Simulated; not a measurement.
# Cd2Cl4, r2SCAN: a self-consistent calculation at fixed positions

Program: an electronic-structure code (development build), plane waves with its own PAW datasets. The cell is strained, with displaced atoms. It was generated, and needn't be a real material.

## Input

Lengths are in Å, energies in eV and positions fractional. Keys for the starting density, mixing and convergence are left out.

```yaml
crystal:
  lattice:
    - [-4.971102, -3.640247, 0.004588]
    - [-0.042123, 2.074637, -3.248798]
    - [2.406982, -5.339764, -3.162268]
  atoms:
    - { symbol: Cd, position: [0.992442, 0.991259, 0.004451] }
    - { symbol: Cd, position: [0.999875, 0.511735, 0.494888] }
    - { symbol: Cl, position: [0.248664, 0.610082, 0.125612] }
    - { symbol: Cl, position: [0.253017, 0.117296, 0.630983] }
    - { symbol: Cl, position: [0.741666, 0.872317, 0.385901] }
    - { symbol: Cl, position: [0.740523, 0.367133, 0.874108] }
kpoints:
  mp_grid: { grid: [3, 5, 3], shift: [0.0, 0.0, 0.0] }
magnetization:
  spin_polarized: false
scf:
  occupations: { method: gaussian, width: 0.1103 }
  lower_state_search: "off"
hamiltonian:
  pseudopotentials: { kind: paw }
  xc: r2scan
basis:
  ecutwfc: 500
```

## Result

- Free energy: -20878.6089 eV per cell, -3479.7682 eV per atom (its zero depends on the PAW datasets)
- Energy extrapolated to zero smearing: -20878.6089 eV per cell
- Valence electrons: 68
- k-points at the start of the run: 23
- Spin: not polarised

Electrons near each atom are the smooth valence density's integral over a sphere (radii in Å: Cd 1.40, Cl 1.28). The spheres may overlap, only waves up to 11 Å⁻¹ are summed, and the values aren't ionic charges.

| Atom | Electrons |
|---|---|
| Cd 1 | 18.53 |
| Cd 2 | 18.55 |
| Cl 3 | 6.22 |
| Cl 4 | 6.21 |
| Cl 5 | 6.22 |
| Cl 6 | 6.21 |

Long-wave Fourier components of the smooth valence density, as the integral over the cell of the density times exp(-iG·r), in electrons:

| h k l | d, Å | Re | Im |
|---|---|---|---|
| 0 0 1 | 6.544 | -0.16 | -0.59 |
| 1 0 0 | 5.763 | 34.3 | 0.83 |
| 1 0 1 | 4.771 | -0.07 | -0.76 |
| 1 0 -1 | 3.984 | 0.18 | 1.45 |
| 0 1 0 | 3.664 | -0.01 | 1.67 |
| 1 -1 0 | 3.643 | 0.02 | -1.11 |
| 1 -1 1 | 3.314 | 29.0 | 0.98 |
| 0 0 2 | 3.272 | 28.4 | 0.09 |
| 0 1 1 | 3.228 | 27.6 | -0.21 |
| 0 1 -1 | 3.167 | 12.6 | -1.51 |
| 1 0 2 | 3.094 | 12.7 | 1.18 |
| 1 -1 -1 | 3.066 | 12.8 | 0.87 |
| 2 0 0 | 2.881 | 13.0 | 0.60 |
| 2 0 1 | 2.832 | -0.01 | 0.03 |

This state isn't known to be the ground state.
